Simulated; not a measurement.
# Cd2Sb4Br4Se6, a composed functional: a self-consistent calculation at fixed positions

Program: an electronic-structure code (development build), plane waves with its own PAW datasets. The cell is a crystal's, with a point defect. It was generated, and needn't be a real material.

## Input

Lengths are in Å, energies in eV and positions fractional. Keys for the starting density, mixing and convergence are left out.

```yaml
crystal:
  lattice:
    - [0.010858, 3.915822, 0.031496]
    - [10.028639, -1.929594, 0.011404]
    - [-4.426996, 1.862353, -10.332386]
  atoms:
    - { symbol: Cd, position: [0.383163, 0.133577, 0.44655] }
    - { symbol: Cd, position: [0.610391, 0.859252, 0.549161] }
    - { symbol: Sb, position: [0.107155, 0.316736, 0.200356] }
    - { symbol: Sb, position: [0.021582, 0.665208, 0.771381] }
    - { symbol: Br, position: [0.764605, 0.296244, 0.905756] }
    - { symbol: Sb, position: [0.273551, 0.642852, 0.063636] }
    - { symbol: Se, position: [0.303774, 0.466488, 0.848025] }
    - { symbol: Se, position: [0.746168, 0.474337, 0.124148] }
    - { symbol: Se, position: [0.177655, 0.167648, 0.991547] }
    - { symbol: Se, position: [0.907898, 0.827277, 0.981643] }
    - { symbol: Se, position: [0.495583, 0.154561, 0.203684] }
    - { symbol: Se, position: [0.524005, 0.852369, 0.783428] }
    - { symbol: Br, position: [0.204096, 0.087901, 0.679291] }
    - { symbol: Br, position: [0.840125, 0.919165, 0.358033] }
    - { symbol: Br, position: [0.902856, 0.34492, 0.548396] }
    - { symbol: Sb, position: [0.045362, 0.651055, 0.442589] }
kpoints:
  mp_grid: { grid: [5, 2, 2], shift: [0.0, 0.0, 0.5] }
magnetization:
  spin_polarized: false
scf:
  occupations: { method: cold, width: 0.0292 }
  lower_state_search: "off"
hamiltonian:
  pseudopotentials: { kind: paw }
  xc: { exchange: r2scan, correlation: pbe }
total_charge: -1
basis:
  ecutwfc: 500
```

## Result

- Free energy: -86555.1816 eV per cell, -5409.6989 eV per atom (its zero depends on the PAW datasets)
- Energy extrapolated to zero smearing: -86555.1814 eV per cell
- Valence electrons: 225
- k-points at the start of the run: 10
- Spin: not polarised

Electrons near each atom are the smooth valence density's integral over a sphere (radii in Å: Cd 1.40, Sb 1.40, Br 1.40, Se 1.40). The spheres may overlap, only waves up to 11 Å⁻¹ are summed, and the values aren't ionic charges.

| Atom | Electrons |
|---|---|
| Cd 1 | 18.58 |
| Cd 2 | 18.86 |
| Sb 3 | 13.37 |
| Sb 4 | 13.20 |
| Br 5 | 6.22 |
| Sb 6 | 13.09 |
| Se 7 | 15.17 |
| Se 8 | 15.18 |
| Se 9 | 15.28 |
| Se 10 | 15.19 |
| Se 11 | 15.18 |
| Se 12 | 15.16 |
| Br 13 | 6.17 |
| Br 14 | 6.23 |
| Br 15 | 6.17 |
| Sb 16 | 13.04 |

Long-wave Fourier components of the smooth valence density, as its integral over the cell times exp(-iG·r), in electrons:

| h k l | d, Å | Re | Im |
|---|---|---|---|
| 0 0 1 | 10.335 | 20.0 | 0.60 |
| 0 1 0 | 9.213 | 3.17 | 4.78 |
| 0 1 -1 | 8.831 | 7.80 | -11.5 |
| 0 1 1 | 5.826 | -64.0 | -5.07 |
| 0 1 -2 | 5.540 | 21.8 | 3.83 |
| 0 0 2 | 5.168 | 23.9 | 0.97 |
| 0 2 -1 | 5.010 | 21.3 | 1.42 |
| 0 2 0 | 4.606 | -23.8 | -7.46 |
| 0 2 -2 | 4.416 | -17.3 | -9.03 |
| 0 1 2 | 3.896 | 6.82 | 14.4 |
| 1 0 0 | 3.833 | -2.36 | -18.0 |
| 1 -1 1 | 3.812 | -4.12 | 5.40 |
| 0 1 -3 | 3.751 | -3.54 | -4.40 |
| 1 -1 0 | 3.723 | -4.71 | -5.02 |

This state isn't known to be the ground state.
